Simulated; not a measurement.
# Co4C4O12, PBE: a self-consistent calculation at fixed positions

Program: an electronic-structure code (development build), plane waves with its own PAW datasets. The cell is a slab in vacuum. It was generated, and needn't be a real material.

## Input

Lengths are in Å, energies in eV and positions fractional. Keys for the starting density, mixing and convergence are left out.

```yaml
crystal:
  lattice:
    - [4.693854, 0.0, 0.0]
    - [-2.386277, -3.740296, 0.0]
    - [0.0, 0.0, 22.765496]
  atoms:
    - { symbol: Co, position: [0.205796, 0.809488, 0.14204] }
    - { symbol: Co, position: [0.518303, 0.45891, 0.372098] }
    - { symbol: Co, position: [0.526191, 0.446558, 0.02753] }
    - { symbol: Co, position: [0.869543, 0.140066, 0.257291] }
    - { symbol: C, position: [0.873837, 0.111203, 0.085938] }
    - { symbol: C, position: [0.19251, 0.794161, 0.317406] }
    - { symbol: C, position: [0.540794, 0.468217, 0.206231] }
    - { symbol: C, position: [0.878906, 0.121141, 0.430928] }
    - { symbol: O, position: [0.875994, 0.401447, 0.086266] }
    - { symbol: O, position: [0.217881, 0.070646, 0.315997] }
    - { symbol: O, position: [0.167779, 0.114215, 0.086769] }
    - { symbol: O, position: [0.488761, 0.813685, 0.313534] }
    - { symbol: O, position: [0.585453, 0.836218, 0.087417] }
    - { symbol: O, position: [0.934907, 0.529478, 0.317868] }
    - { symbol: O, position: [0.53317, 0.18068, 0.201364] }
    - { symbol: O, position: [0.855235, 0.846224, 0.431477] }
    - { symbol: O, position: [0.246841, 0.457332, 0.2009] }
    - { symbol: O, position: [0.600546, 0.140574, 0.43008] }
    - { symbol: O, position: [0.813215, 0.720384, 0.200852] }
    - { symbol: O, position: [0.141026, 0.39994, 0.432145] }
kpoints:
  mp_grid: { grid: [5, 5, 1], shift: [0.5, 0.5, 0.0] }
magnetization:
  spin_polarized: false
scf:
  occupations: { method: fermi_dirac }
  lower_state_search: "off"
hamiltonian:
  pseudopotentials: { kind: paw }
  xc: pbe
basis:
  ecutwfc: 420
```

## Result

- Free energy: -28299.1526 eV per cell, -1414.9576 eV per atom (its zero depends on the PAW datasets)
- Energy extrapolated to zero smearing: -28298.8504 eV per cell
- Valence electrons: 156
- k-points at the start of the run: 13
- Spin: not polarised

Electrons near each atom are the smooth valence density's integral over a sphere (radii in Å: Co 1.39, C 1.06, O 0.95). The spheres may overlap, only waves up to 11 Å⁻¹ are summed, and the values aren't ionic charges.

| Atom | Electrons |
|---|---|
| Co 1 | 16.73 |
| Co 2 | 16.47 |
| Co 3 | 16.15 |
| Co 4 | 16.55 |
| C 5 | 5.87 |
| C 6 | 6.95 |
| C 7 | 6.36 |
| C 8 | 6.73 |
| O 9 | 5.94 |
| O 10 | 6.17 |
| O 11 | 5.86 |
| O 12 | 5.89 |
| O 13 | 6.01 |
| O 14 | 6.19 |
| O 15 | 6.00 |
| O 16 | 6.09 |
| O 17 | 5.86 |
| O 18 | 5.76 |
| O 19 | 6.14 |
| O 20 | 6.03 |

Long-wave Fourier components of the smooth valence density, as the integral over the cell of the density times exp(-iG·r), in electrons:

| h k l | d, Å | Re | Im |
|---|---|---|---|
| 0 0 1 | 22.765 | 11.2 | -106 |
| 0 0 2 | 11.383 | -13.2 | -2.84 |
| 0 0 3 | 7.588 | 9.93 | -31.3 |
| 0 0 4 | 5.691 | -11.5 | -5.25 |
| 0 0 5 | 4.553 | 7.40 | -15.4 |
| 1 -1 0 | 3.995 | 11.5 | -2.18 |
| 1 0 0 | 3.957 | -10.6 | 4.54 |
| 1 -1 1 | 3.935 | 1.01 | -9.73 |
| 1 -1 -1 | 3.935 | -1.36 | -8.89 |
| 1 0 1 | 3.899 | -3.76 | -6.14 |
| 1 0 -1 | 3.899 | -6.10 | -6.58 |
| 0 0 6 | 3.794 | -10.7 | -5.87 |
| 1 -1 2 | 3.769 | 9.34 | 5.66 |
| 1 -1 -2 | 3.769 | 20.1 | -19.4 |

This state isn't known to be the ground state. Spin polarisation was switched off, and a magnetic state may lie much lower.
